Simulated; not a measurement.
# ThCo2, PBE with spin-orbit coupling: a self-consistent calculation at fixed positions

Program: an electronic-structure code (development build), plane waves with its own PAW datasets. The cell is strained, with displaced atoms. It was generated, and needn't be a real material.

## Input

Lengths are in Å, energies in eV and positions fractional. Keys for the starting density, mixing and convergence are left out.

```yaml
crystal:
  lattice:
    - [0.027866, 4.075616, -0.012599]
    - [4.085215, 0.027866, -0.010442]
    - [2.069232, 2.067055, -4.974427]
  atoms:
    - { symbol: Th, position: [0.937158, 0.987891, 0.042782] }
    - { symbol: Co, position: [0.68628, 0.213026, 0.570474], spin: 3, spin_axis: [0.00684, 0.99997, -0.00309] }
    - { symbol: Co, position: [0.298445, 0.756275, 0.484382], spin: 3, spin_axis: [0.00684, 0.99997, -0.00309] }
kpoints:
  mp_grid: { grid: [5, 5, 4], shift: [0.5, 0.5, 0.5] }
magnetization:
  noncollinear: true
  spin_orbit: true
scf:
  occupations: { method: fermi_dirac }
hamiltonian:
  pseudopotentials: { kind: paw_fr }
  xc: pbe
basis:
  ecutwfc: 420
```

## Result

- Free energy: -23557.1878 eV per cell, -7852.3959 eV per atom (its zero depends on the PAW datasets)
- Energy extrapolated to zero smearing: -23557.0919 eV per cell
- Valence electrons: 46
- k-points at the start of the run: 100
- Spin: spinor wavefunctions
- Total spin moment of the cell: about (0.2, 0.5, -2.1) μB

Electrons near each atom are the smooth valence density's integral over a sphere (radii in Å: Th 1.40, Co 1.39). The spheres may overlap, only waves up to 11 Å⁻¹ are summed, and the values aren't ionic charges. The spin moments are the program's own, under a smooth weight round each atom that overlaps its neighbours', so an atom can show some of a neighbour's spin and they needn't add up to the total.

| Atom | Electrons | Spin moment (x, y, z), μB |
|---|---|---|
| Th 1 | 8.42 | -0.02, -0.04, 0.18 |
| Co 2 | 16.14 | 0.16, 0.29, -1.35 |
| Co 3 | 16.20 | 0.14, 0.27, -1.20 |

Long-wave Fourier components of the smooth valence density, as its integral over the cell times exp(-iG·r), in electrons:

| h k l | d, Å | Re | Im |
|---|---|---|---|
| 0 0 1 | 4.963 | -21.4 | 2.95 |
| 0 1 1 | 3.784 | 9.23 | -1.37 |
| 1 0 1 | 3.778 | 7.73 | 0.42 |
| 0 1 0 | 3.771 | 9.31 | 0.81 |
| 1 0 0 | 3.762 | -4.61 | 1.66 |
| 1 1 1 | 2.905 | -20.5 | 1.44 |
| 1 -1 0 | 2.866 | -20.5 | 2.30 |
| 0 1 2 | 2.577 | -6.42 | 1.04 |
| 1 0 2 | 2.576 | 6.77 | -1.69 |
| 0 1 -1 | 2.565 | -6.28 | -1.51 |
| 1 0 -1 | 2.561 | 15.1 | 4.49 |
| 1 1 2 | 2.516 | 24.7 | -4.65 |
| 1 1 0 | 2.498 | 21.8 | 3.96 |
| 1 -1 1 | 2.482 | 24.3 | -4.76 |

This state isn't known to be the ground state.
